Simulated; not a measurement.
# Ga2Sc3S7Na, r2SCAN: a self-consistent calculation at fixed positions

Program: an electronic-structure code (development build), plane waves with its own PAW datasets. The cell is a crystal's, with a point defect. It was generated, and needn't be a real material.

## Input

Lengths are in Å, energies in eV and positions fractional. Keys for the starting density, mixing and convergence are left out.

```yaml
crystal:
  lattice:
    - [3.998344, 6.520438, 0.201096]
    - [-3.690524, 6.342718, 0.151925]
    - [0.039384, 0.163247, 5.980014]
  atoms:
    - { symbol: Ga, position: [0.675708, 0.649572, 0.390375] }
    - { symbol: Ga, position: [0.326929, 0.343877, 0.589729] }
    - { symbol: Sc, position: [0.485636, 0.511003, 0.990162] }
    - { symbol: Sc, position: [0.995069, 0.496597, 0.990323] }
    - { symbol: Sc, position: [0.494346, 0.004354, 0.012322] }
    - { symbol: S, position: [0.324178, 0.34599, 0.245416] }
    - { symbol: S, position: [0.361953, 0.829744, 0.234543] }
    - { symbol: S, position: [0.840495, 0.342684, 0.234312] }
    - { symbol: S, position: [0.833788, 0.823703, 0.240749] }
    - { symbol: S, position: [0.195555, 0.173206, 0.751924] }
    - { symbol: S, position: [0.188038, 0.6482, 0.775612] }
    - { symbol: S, position: [0.636601, 0.188641, 0.771493] }
    - { symbol: Na, position: [0.987243, 0.99062, 0.509196] }
kpoints:
  mp_grid: { grid: [3, 3, 3], shift: [0.0, 0.0, 0.5] }
magnetization:
  spin_polarized: false
scf:
  occupations: { method: methfessel_paxton, width: 0.0577 }
  lower_state_search: "off"
hamiltonian:
  pseudopotentials: { kind: paw }
  xc: r2scan
basis:
  ecutwfc: 500
```

## Result

- Free energy: -21849.6869 eV per cell, -1680.7451 eV per atom (its zero depends on the PAW datasets)
- Energy extrapolated to zero smearing: -21849.6869 eV per cell
- Valence electrons: 110
- k-points at the start of the run: 14
- Spin: not polarised

Electrons near each atom are the smooth valence density's integral over a sphere (radii in Å: Ga 1.40, Sc 1.40, S 1.32, Na 1.40). The spheres may overlap, only waves up to 11 Å⁻¹ are summed, and the values aren't ionic charges.

| Atom | Electrons |
|---|---|
| Ga 1 | 12.24 |
| Ga 2 | 12.72 |
| Sc 3 | 9.55 |
| Sc 4 | 9.55 |
| Sc 5 | 9.61 |
| S 6 | 5.61 |
| S 7 | 5.49 |
| S 8 | 5.47 |
| S 9 | 5.40 |
| S 10 | 5.53 |
| S 11 | 5.51 |
| S 12 | 5.46 |
| Na 13 | 8.30 |

Long-wave Fourier components of the smooth valence density, as its integral over the cell times exp(-iG·r), in electrons:

| h k l | d, Å | Re | Im |
|---|---|---|---|
| 1 0 0 | 6.731 | -12.0 | -5.49 |
| 0 1 0 | 6.461 | -14.3 | -4.11 |
| 1 1 0 | 6.419 | -12.0 | 5.02 |
| 0 0 1 | 5.973 | 3.48 | -5.27 |
| 1 0 1 | 4.555 | 8.37 | 0.90 |
| 1 1 1 | 4.496 | -22.7 | 2.58 |
| 0 1 1 | 4.426 | 9.07 | 2.00 |
| 1 0 -1 | 4.386 | -23.5 | -2.83 |
| 0 1 -1 | 4.347 | -20.6 | -0.92 |
| 1 1 -1 | 4.259 | 8.88 | -4.89 |
| 1 -1 0 | 3.841 | 16.3 | 0.41 |
| 2 1 0 | 3.815 | 16.7 | 1.17 |
| 1 2 0 | 3.667 | 16.0 | 2.69 |
| 2 0 0 | 3.366 | 5.46 | 7.35 |

This state isn't known to be the ground state.
